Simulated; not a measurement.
# Au3Ce3In3, PBE +U: a self-consistent calculation at fixed positions

Program: an electronic-structure code (development build), plane waves with its own PAW datasets. The cell is a known structure type with other elements put in, at an estimated volume. It was generated, and needn't be a real material.

## Input

Lengths are in Å, energies in eV and positions fractional. Keys for the starting density, mixing and convergence are left out.

```yaml
crystal:
  lattice:
    - [3.95216145, 6.84534285, 0.0]
    - [-3.95216145, 6.84534285, 0.0]
    - [0.0, 0.0, 4.01536753]
  atoms:
    - { symbol: Au, position: [0.3333, 0.3334, 0.0] }
    - { symbol: Au, position: [0.6667, 0.6666, 0.0] }
    - { symbol: Ce, position: [0.585, 0.415, 0.5], spin: 1.0 }
    - { symbol: Ce, position: [0.415, 0.0, 0.5], spin: 1.0 }
    - { symbol: Ce, position: [0.0, 0.585, 0.5], spin: 1.0 }
    - { symbol: Au, position: [0.0, 0.0, 0.5] }
    - { symbol: In, position: [0.245, 0.755, 0.0] }
    - { symbol: In, position: [0.755, 0.0, 0.0] }
    - { symbol: In, position: [0.0, 0.245, 0.0] }
kpoints:
  mp_grid: { grid: [3, 3, 5], shift: [0.0, 0.0, 0.5] }
magnetization:
  spin_polarized: true
scf:
  occupations: { method: gaussian, width: 0.011 }
hamiltonian:
  pseudopotentials: { kind: paw }
  xc: pbe
  hubbard:
    projectors: all-electron-ortho-atomic
    sites: [{ species: Ce, l: f, u_eff: 3.33 }]
basis:
  ecutwfc: 420
```

## Result

- Free energy: -75972.5391 eV per cell, -8441.3932 eV per atom (its zero depends on the PAW datasets)
- Energy extrapolated to zero smearing: -75972.5387 eV per cell
- Valence electrons: 132
- k-points at the start of the run: 23 (the crystal's symmetry wasn't imposed)
- Spin: collinear
- Total spin moment of the cell: about 3.6 μB

Electrons near each atom are the smooth valence density's integral over a sphere (radii in Å: Au 1.40, Ce 1.40, In 1.40). The spheres may overlap, only waves up to 11 Å⁻¹ are summed, and the values aren't ionic charges. The spin moments are the program's own, from other spheres that don't overlap.

| Atom | Electrons | Spin moment, μB |
|---|---|---|
| Au 1 | 17.93 | 0.01 |
| Au 2 | 17.93 | 0.01 |
| Ce 3 | 9.32 | 1.02 |
| Ce 4 | 9.32 | 1.02 |
| Ce 5 | 9.32 | 1.02 |
| Au 6 | 18.00 | 0.01 |
| In 7 | 11.55 | 0.01 |
| In 8 | 11.55 | 0.01 |
| In 9 | 11.55 | 0.01 |

Long-wave Fourier components of the smooth valence density, as its integral over the cell times exp(-iG·r), in electrons:

| h k l | d, Å | Re | Im |
|---|---|---|---|
| 0 1 0 | 6.845 | 5.19 | 0.00 |
| 1 0 0 | 6.845 | 5.20 | 0.00 |
| 1 1 0 | 6.845 | 5.20 | 0.00 |
| 0 0 1 | 4.015 | 22.2 | 0.00 |
| 1 -1 0 | 3.952 | 25.8 | 5.39 |
| 1 2 0 | 3.952 | 25.8 | 5.39 |
| 2 1 0 | 3.952 | 25.8 | -5.39 |
| 0 1 1 | 3.463 | -13.2 | 0.00 |
| 0 1 -1 | 3.463 | -13.2 | 0.00 |
| 1 0 1 | 3.463 | -13.2 | 0.00 |
| 1 0 -1 | 3.463 | -13.2 | 0.00 |
| 1 1 1 | 3.463 | -13.2 | 0.00 |
| 1 1 -1 | 3.463 | -13.2 | 0.00 |
| 0 2 0 | 3.423 | 2.50 | 0.00 |

This state isn't known to be the ground state. An open f shell has many self-consistent states, and a run often ends in a higher one.
